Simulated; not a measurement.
# Rb2Na2S2, PBE: a self-consistent calculation at fixed positions

Program: an electronic-structure code (development build), plane waves with its own PAW datasets. The cell is a slab in vacuum. It was generated, and needn't be a real material.

## Input

Lengths are in Å, energies in eV and positions fractional. Keys for the starting density, mixing and convergence are left out.

```yaml
crystal:
  lattice:
    - [7.468286, 0.0, 0.0]
    - [0.06925, -4.626434, 0.0]
    - [0.0, 0.0, 15.391727]
  atoms:
    - { symbol: Rb, position: [0.615644, 0.533939, 0.23233] }
    - { symbol: Rb, position: [0.325795, 0.930882, 0.078783] }
    - { symbol: Na, position: [0.988441, 0.963572, 0.231883] }
    - { symbol: Na, position: [0.994862, 0.483391, 0.06732] }
    - { symbol: S, position: [0.198917, 0.53213, 0.243873] }
    - { symbol: S, position: [0.79072, 0.055923, 0.069243] }
kpoints:
  mp_grid: { grid: [3, 4, 1], shift: [0.5, 0.5, 0.0] }
magnetization:
  spin_polarized: false
scf:
  occupations: { method: fermi_dirac }
  lower_state_search: "off"
hamiltonian:
  pseudopotentials: { kind: paw }
  xc: pbe
basis:
  ecutwfc: 420
```

## Result

- Free energy: -11315.6105 eV per cell, -1885.9351 eV per atom (its zero depends on the PAW datasets)
- Energy extrapolated to zero smearing: -11315.6103 eV per cell
- Valence electrons: 48
- k-points at the start of the run: 6
- Spin: not polarised

Electrons near each atom are the smooth valence density's integral over a sphere (radii in Å: Rb 1.40, Na 1.40, S 1.32). The spheres may overlap, only waves up to 11 Å⁻¹ are summed, and the values aren't ionic charges.

| Atom | Electrons |
|---|---|
| Rb 1 | 7.46 |
| Rb 2 | 7.45 |
| Na 3 | 8.32 |
| Na 4 | 8.31 |
| S 5 | 5.21 |
| S 6 | 5.19 |

Long-wave Fourier components of the smooth valence density, as its integral over the cell times exp(-iG·r), in electrons:

| h k l | d, Å | Re | Im |
|---|---|---|---|
| 0 0 1 | 15.392 | 23.2 | -33.5 |
| 0 0 2 | 7.696 | -7.92 | -21.1 |
| 1 0 0 | 7.467 | 10.7 | -0.71 |
| 1 0 1 | 6.718 | 5.42 | -6.76 |
| 1 0 -1 | 6.718 | 6.87 | 6.83 |
| 1 0 2 | 5.359 | -0.28 | -5.05 |
| 1 0 -2 | 5.359 | 0.22 | 5.23 |
| 0 0 3 | 5.131 | -1.43 | -0.35 |
| 0 1 0 | 4.626 | -0.78 | 4.17 |
| 0 1 1 | 4.431 | 5.91 | 2.18 |
| 0 1 -1 | 4.431 | -2.27 | -1.19 |
| 1 0 3 | 4.229 | -0.26 | -1.61 |
| 1 0 -3 | 4.229 | 2.14 | 1.02 |
| 0 1 2 | 3.965 | 3.70 | -5.39 |

This state isn't known to be the ground state.
